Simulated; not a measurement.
# Ce2C4F, a composed functional: a self-consistent calculation at fixed positions

Program: an electronic-structure code (development build), plane waves with its own PAW datasets. The cell is a crystal's, with a point defect. It was generated, and needn't be a real material.

## Input

Lengths are in Å, energies in eV and positions fractional. Keys for the starting density, mixing and convergence are left out.

```yaml
crystal:
  lattice:
    - [-2.066091, 2.02078, 3.338438]
    - [4.077652, 0.025194, -0.047696]
    - [2.116479, 6.143183, -3.356657]
  atoms:
    - { symbol: Ce, position: [0.006028, 0.028592, 0.000918] }
    - { symbol: Ce, position: [0.478891, 0.996242, 0.511561] }
    - { symbol: C, position: [0.102225, 0.394991, 0.299045] }
    - { symbol: C, position: [0.613719, 0.407751, 0.800475] }
    - { symbol: C, position: [0.416095, 0.599966, 0.200646] }
    - { symbol: C, position: [0.895427, 0.629571, 0.696722] }
    - { symbol: F, position: [0.929058, 0.676099, 0.342804] }
kpoints:
  mp_grid: { grid: [5, 5, 3], shift: [0.5, 0.5, 0.0] }
magnetization:
  spin_polarized: false
scf:
  occupations: { method: fermi_dirac, width: 0.1356 }
  lower_state_search: "off"
hamiltonian:
  pseudopotentials: { kind: paw }
  xc: { exchange: { slater: 0.13, pbe: 0.87 }, correlation: pbe }
total_charge: -1
basis:
  ecutwfc: 420
```

## Result

- Free energy: -14878.3244 eV per cell, -2125.4749 eV per atom (its zero depends on the PAW datasets)
- Energy extrapolated to zero smearing: -14877.9554 eV per cell
- Valence electrons: 48
- k-points at the start of the run: 38
- Spin: not polarised

Electrons near each atom are the smooth valence density's integral over a sphere (radii in Å: Ce 1.40, C 1.06, F 0.96). The spheres may overlap, only waves up to 11 Å⁻¹ are summed, and the values aren't ionic charges.

| Atom | Electrons |
|---|---|
| Ce 1 | 9.35 |
| Ce 2 | 9.36 |
| C 3 | 4.06 |
| C 4 | 4.20 |
| C 5 | 4.05 |
| C 6 | 4.23 |
| F 7 | 6.75 |

Long-wave Fourier components of the smooth valence density, as its integral over the cell times exp(-iG·r), in electrons:

| h k l | d, Å | Re | Im |
|---|---|---|---|
| 0 0 1 | 6.967 | -3.67 | -4.91 |
| 1 0 0 | 3.883 | 5.29 | 1.92 |
| 1 -1 0 | 3.518 | 0.83 | -5.77 |
| 0 1 1 | 3.512 | 4.91 | -1.47 |
| 1 -1 -1 | 3.511 | 7.16 | 5.04 |
| 0 0 2 | 3.483 | 0.41 | 4.24 |
| 1 0 1 | 3.470 | 1.79 | -5.21 |
| 0 1 0 | 3.438 | 0.38 | 4.63 |
| 1 0 -1 | 3.318 | 8.45 | 3.63 |
| 0 1 2 | 2.902 | 14.4 | -5.71 |
| 1 -1 1 | 2.867 | 13.1 | 3.76 |
| 1 -1 -2 | 2.855 | -5.16 | 2.13 |
| 0 1 -1 | 2.780 | -2.33 | -5.71 |
| 1 0 2 | 2.663 | -3.60 | 3.01 |

This state isn't known to be the ground state.
